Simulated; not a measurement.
# Bi4Fe4O12, PBE +U: a self-consistent calculation at fixed positions

Program: an electronic-structure code (development build), plane waves with its own PAW datasets. The cell matches entry 4336776 of the Crystallography Open Database, at 1.024 times its volume per atom.

## Input

Lengths are in Å, energies in eV and positions fractional. Keys for the starting density, mixing and convergence are left out.

```yaml
crystal:
  lattice:
    - [2.80798442, 1.62118774, 4.64831805]
    - [-2.80798442, 1.62118774, 4.64831805]
    - [0.0, -6.48477113, 9.2966361]
  atoms:
    - { symbol: Bi, position: [0.0, 0.0, 0.0] }
    - { symbol: Bi, position: [0.0, 0.0, 0.5] }
    - { symbol: Bi, position: [0.5, 0.5, 0.25] }
    - { symbol: Bi, position: [0.5, 0.5, 0.75] }
    - { symbol: Fe, position: [0.2205, 0.2205, 0.11025] }
    - { symbol: Fe, position: [0.2205, 0.2205, 0.61025] }
    - { symbol: Fe, position: [0.7205, 0.7205, 0.36025] }
    - { symbol: Fe, position: [0.7205, 0.7205, 0.86025] }
    - { symbol: O, position: [0.3974, 0.5244, 0.4665] }
    - { symbol: O, position: [0.3974, 0.5244, 0.9665] }
    - { symbol: O, position: [0.933, 0.3974, 0.2622] }
    - { symbol: O, position: [0.933, 0.3974, 0.7622] }
    - { symbol: O, position: [0.5244, 0.933, 0.1987] }
    - { symbol: O, position: [0.5244, 0.933, 0.6987] }
    - { symbol: O, position: [0.433, 0.0244, 0.4487] }
    - { symbol: O, position: [0.433, 0.0244, 0.9487] }
    - { symbol: O, position: [0.0244, 0.8974, 0.2165] }
    - { symbol: O, position: [0.0244, 0.8974, 0.7165] }
    - { symbol: O, position: [0.8974, 0.433, 0.0122] }
    - { symbol: O, position: [0.8974, 0.433, 0.5122] }
kpoints:
  mp_grid: { grid: [4, 4, 2], shift: [0.5, 0.5, 0.5] }
magnetization:
  spin_polarized: true
scf:
  occupations: { method: fermi_dirac }
hamiltonian:
  pseudopotentials: { kind: paw }
  xc: pbe
  hubbard:
    projectors: all-electron-ortho-atomic
    sites: [{ species: Fe, l: d, u_eff: 3.99 }]
basis:
  ecutwfc: 420
```

## Result

- Free energy: -74305.3249 eV per cell, -3715.2662 eV per atom (its zero depends on the PAW datasets)
- Energy extrapolated to zero smearing: -74305.3248 eV per cell
- Valence electrons: 196
- k-points at the start of the run: 16 (the crystal's symmetry wasn't imposed)
- Spin: collinear
- Total spin moment of the cell: about 0.0 μB

Electrons near each atom are the smooth valence density's integral over a sphere (radii in Å: Bi 1.40, Fe 1.40, O 0.95). The spheres may overlap, only waves up to 11 Å⁻¹ are summed, and the values aren't ionic charges. The spin moments are the program's own, from other spheres that don't overlap.

| Atom | Electrons | Spin moment, μB |
|---|---|---|
| Bi 1 | 12.65 | 0.00 |
| Bi 2 | 12.65 | 0.00 |
| Bi 3 | 12.65 | 0.00 |
| Bi 4 | 12.65 | 0.00 |
| Fe 5 | 15.73 | 3.80 |
| Fe 6 | 15.73 | 3.80 |
| Fe 7 | 15.73 | -3.80 |
| Fe 8 | 15.73 | -3.80 |
| O 9 | 5.68 | 0.05 |
| O 10 | 5.68 | 0.05 |
| O 11 | 5.68 | 0.05 |
| O 12 | 5.68 | 0.05 |
| O 13 | 5.68 | 0.05 |
| O 14 | 5.68 | 0.05 |
| O 15 | 5.68 | -0.05 |
| O 16 | 5.68 | -0.05 |
| O 17 | 5.68 | -0.05 |
| O 18 | 5.68 | -0.05 |
| O 19 | 5.68 | -0.05 |
| O 20 | 5.68 | -0.05 |

Long-wave Fourier components of the smooth valence density, as its integral over the cell times exp(-iG·r), in electrons:

| h k l | d, Å | Re | Im |
|---|---|---|---|
| 0 1 2 | 3.989 | -19.2 | -32.1 |
| 1 0 2 | 3.989 | -19.2 | -32.1 |
| 1 1 0 | 3.989 | -19.2 | -32.1 |
| 1 1 4 | 2.833 | 52.6 | 17.0 |
| 1 2 2 | 2.833 | 52.6 | 17.0 |
| 2 1 2 | 2.833 | 52.6 | 17.0 |
| 0 1 -2 | 2.808 | 52.9 | 0.00 |
| 1 0 -2 | 2.808 | 52.9 | 0.00 |
| 1 -1 0 | 2.808 | 52.9 | 0.00 |
| 0 1 4 | 2.404 | -17.7 | 13.6 |
| 1 0 4 | 2.404 | 17.7 | -13.6 |
| 0 2 2 | 2.404 | 17.7 | -13.6 |
| 2 0 2 | 2.404 | -17.7 | 13.6 |
| 1 2 0 | 2.404 | -17.7 | 13.6 |

This state isn't known to be the ground state.
